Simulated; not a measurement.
# Li4O8H2, PBE: a self-consistent calculation at fixed positions

Program: an electronic-structure code (development build), plane waves with its own PAW datasets. The cell is disordered. It was generated, and needn't be a real material.

## Input

Lengths are in Å, energies in eV and positions fractional. Keys for the starting density, mixing and convergence are left out.

```yaml
crystal:
  lattice:
    - [5.24242, -0.629359, -0.287583]
    - [-0.72315, 4.606868, -0.522042]
    - [-0.009544, -0.332804, 5.360205]
  atoms:
    - { symbol: Li, position: [0.077459, 0.837625, 0.011698] }
    - { symbol: Li, position: [0.08156, 0.381845, 0.243718] }
    - { symbol: Li, position: [0.393519, 0.372022, 0.868613] }
    - { symbol: Li, position: [0.620932, 0.994446, 0.053427] }
    - { symbol: O, position: [0.43971, 0.325891, 0.434286] }
    - { symbol: O, position: [0.859385, 0.241816, 0.791582] }
    - { symbol: O, position: [0.491683, 0.642252, 0.271068] }
    - { symbol: O, position: [0.556524, 0.071583, 0.58493] }
    - { symbol: H, position: [0.915158, 0.070035, 0.441591] }
    - { symbol: H, position: [0.103715, 0.944976, 0.38215] }
    - { symbol: O, position: [0.574841, 0.704851, 0.613968] }
    - { symbol: O, position: [0.212563, 0.908321, 0.637486] }
    - { symbol: O, position: [0.993281, 0.541579, 0.635329] }
    - { symbol: O, position: [0.76122, 0.544061, 0.386618] }
kpoints:
  mp_grid: { grid: [4, 4, 4], shift: [0.5, 0.5, 0.0] }
magnetization:
  spin_polarized: false
scf:
  occupations: { method: fermi_dirac }
  lower_state_search: "off"
hamiltonian:
  pseudopotentials: { kind: paw }
  xc: pbe
basis:
  ecutwfc: 420
```

## Result

- Free energy: -5361.7074 eV per cell, -382.9791 eV per atom (its zero depends on the PAW datasets)
- Energy extrapolated to zero smearing: -5361.5464 eV per cell
- Valence electrons: 62
- k-points at the start of the run: 32
- Spin: not polarised

Electrons near each atom are the smooth valence density's integral over a sphere (radii in Å: Li 1.40, O 0.95, H 0.66). The spheres may overlap, only waves up to 11 Å⁻¹ are summed, and the values aren't ionic charges.

| Atom | Electrons |
|---|---|
| Li 1 | 2.62 |
| Li 2 | 2.93 |
| Li 3 | 2.71 |
| Li 4 | 2.63 |
| O 5 | 5.41 |
| O 6 | 5.41 |
| O 7 | 5.49 |
| O 8 | 5.35 |
| H 9 | 0.50 |
| H 10 | 0.53 |
| O 11 | 5.38 |
| O 12 | 5.42 |
| O 13 | 5.39 |
| O 14 | 5.40 |

Long-wave Fourier components of the smooth valence density, as its integral over the cell times exp(-iG·r), in electrons:

| h k l | d, Å | Re | Im |
|---|---|---|---|
| 0 0 1 | 5.265 | -19.3 | 6.24 |
| 1 0 0 | 5.076 | -7.68 | 4.32 |
| 0 1 0 | 4.443 | -6.11 | 1.33 |
| 1 -1 0 | 3.923 | -2.92 | -2.35 |
| 1 0 -1 | 3.849 | 6.97 | -7.19 |
| 0 1 -1 | 3.770 | 1.93 | -9.37 |
| 1 0 1 | 3.486 | 6.46 | 4.05 |
| 1 -1 1 | 3.296 | 1.07 | -3.41 |
| 0 1 1 | 3.114 | 6.36 | 4.53 |
| 1 -1 -1 | 3.015 | -1.36 | 16.6 |
| 1 1 0 | 2.962 | 0.34 | -5.34 |
| 1 1 -1 | 2.814 | 4.69 | 3.56 |
| 0 0 2 | 2.632 | -1.66 | -3.92 |
| 2 0 0 | 2.538 | 10.1 | -2.42 |

This state isn't known to be the ground state.
